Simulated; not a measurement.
# TeF2La2, r2SCAN: a self-consistent calculation at fixed positions

Program: an electronic-structure code (development build), plane waves with its own PAW datasets. The cell is a known structure type with other elements put in, then strained and with its atoms displaced. It was generated, and needn't be a real material.

## Input

Lengths are in Å, energies in eV and positions fractional. Keys for the starting density, mixing and convergence are left out.

```yaml
crystal:
  lattice:
    - [-0.010051, 4.245511, -0.008884]
    - [4.213822, -0.010051, 0.02212]
    - [2.066756, 2.131839, -6.67934]
  atoms:
    - { symbol: Te, position: [0.982098, 0.055899, 0.986209] }
    - { symbol: F, position: [0.232477, 0.765239, 0.512132] }
    - { symbol: F, position: [0.733709, 0.278025, 0.522719] }
    - { symbol: La, position: [0.327604, 0.302431, 0.346291] }
    - { symbol: La, position: [0.639114, 0.691751, 0.686701] }
kpoints:
  mp_grid: { grid: [5, 5, 3], shift: [0.5, 0.5, 0.5] }
magnetization:
  spin_polarized: false
scf:
  occupations: { method: fermi_dirac }
  lower_state_search: "off"
hamiltonian:
  pseudopotentials: { kind: paw }
  xc: r2scan
basis:
  ecutwfc: 500
```

## Result

- Free energy: -21150.9566 eV per cell, -4230.1913 eV per atom (its zero depends on the PAW datasets)
- Energy extrapolated to zero smearing: -21150.8905 eV per cell
- Valence electrons: 52
- k-points at the start of the run: 38
- Spin: not polarised

Electrons near each atom are the smooth valence density's integral over a sphere (radii in Å: Te 1.40, F 0.96, La 1.40). The spheres may overlap, only waves up to 11 Å⁻¹ are summed, and the values aren't ionic charges.

| Atom | Electrons |
|---|---|
| Te 1 | 14.11 |
| F 2 | 6.82 |
| F 3 | 6.81 |
| La 4 | 8.27 |
| La 5 | 8.26 |

Long-wave Fourier components of the smooth valence density, as its integral over the cell times exp(-iG·r), in electrons:

| h k l | d, Å | Re | Im |
|---|---|---|---|
| 0 0 1 | 6.686 | -7.18 | 3.55 |
| 1 0 1 | 4.051 | 5.62 | 2.26 |
| 1 0 0 | 4.042 | 5.08 | 0.70 |
| 0 1 0 | 4.031 | 6.54 | -4.04 |
| 0 1 1 | 4.007 | 4.29 | -2.67 |
| 0 0 2 | 3.343 | 16.5 | 0.41 |
| 1 0 2 | 3.080 | 18.2 | 1.78 |
| 0 1 -1 | 3.078 | 16.8 | -3.03 |
| 1 0 -1 | 3.068 | 17.9 | 1.98 |
| 0 1 2 | 3.046 | 16.1 | -2.71 |
| 1 -1 0 | 2.998 | 5.73 | 2.31 |
| 1 1 1 | 2.984 | 6.57 | 0.21 |
| 1 -1 1 | 2.746 | 12.9 | 5.90 |
| 1 1 0 | 2.729 | 14.6 | -2.77 |

This state isn't known to be the ground state.
